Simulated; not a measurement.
# SrCuO3, HSE06: a self-consistent calculation at fixed positions

Program: an electronic-structure code (development build), plane waves with its own PAW datasets. The cell is a known structure type with other elements put in, at an estimated volume. It was generated, and needn't be a real material.

## Input

Lengths are in Å, energies in eV and positions fractional. Keys for the starting density, mixing and convergence are left out.

```yaml
crystal:
  lattice:
    - [3.76483434, 0.0, 0.0]
    - [0.0, 3.76483434, 0.0]
    - [0.0, 0.0, 3.76483434]
  atoms:
    - { symbol: Sr, position: [0.0, 0.0, 0.0] }
    - { symbol: Cu, position: [0.5, 0.5, 0.5], spin: 0.7 }
    - { symbol: O, position: [0.0, 0.5, 0.5] }
    - { symbol: O, position: [0.5, 0.0, 0.5] }
    - { symbol: O, position: [0.5, 0.5, 0.0] }
  symmetry: { detect: false, time_reversal: true }
kpoints:
  mp_grid: { grid: [3, 3, 3], shift: [0, 0, 0] }
magnetization:
  spin_polarized: true
scf:
  occupations: { method: fermi_dirac }
hamiltonian:
  pseudopotentials: { kind: paw }
  xc: hse06
basis:
  ecutwfc: 420
```

## Result

The hybrid ran on the mesh above. Its free energy and density were then corrected to a 5×5×5 mesh, by adding the change that a PBE run showed between the two meshes.

- Free energy: -11870.3796 eV per cell, -2374.0759 eV per atom (its zero depends on the PAW datasets)
- Valence electrons: 47
- k-points at the start of the run: 14
- Spin: collinear
- Total spin moment of the cell: about 0.1 μB

Electrons near each atom are the smooth valence density's integral over a sphere (radii in Å: Sr 1.40, Cu 1.40, O 0.95). The spheres may overlap, only waves up to 11 Å⁻¹ are summed, and the values aren't ionic charges. The spin moments are the program's own, from other spheres that don't overlap.

| Atom | Electrons | Spin moment, μB |
|---|---|---|
| Sr 1 | 8.10 | -0.01 |
| Cu 2 | 20.15 | -0.03 |
| O 3 | 5.68 | 0.03 |
| O 4 | 5.63 | 0.23 |
| O 5 | 5.63 | 0.23 |

Long-wave Fourier components of the smooth valence density, as its integral over the cell times exp(-iG·r), in electrons:

| h k l | d, Å | Re | Im |
|---|---|---|---|
| 0 0 1 | 3.765 | -14.8 | 0.00 |
| 0 1 0 | 3.765 | -14.8 | 0.00 |
| 1 0 0 | 3.765 | -14.6 | 0.00 |
| 0 1 1 | 2.662 | 13.4 | 0.00 |
| 0 1 -1 | 2.662 | 13.4 | 0.00 |
| 1 0 1 | 2.662 | 13.4 | 0.00 |
| 1 0 -1 | 2.662 | 13.4 | 0.00 |
| 1 1 0 | 2.662 | 13.4 | 0.00 |
| 1 -1 0 | 2.662 | 13.4 | 0.00 |
| 1 1 1 | 2.174 | 0.82 | 0.00 |
| 1 1 -1 | 2.174 | 0.82 | 0.00 |
| 1 -1 1 | 2.174 | 0.82 | 0.00 |
| 1 -1 -1 | 2.174 | 0.82 | 0.00 |
| 0 0 2 | 1.882 | 20.9 | 0.00 |

This state isn't known to be the ground state.
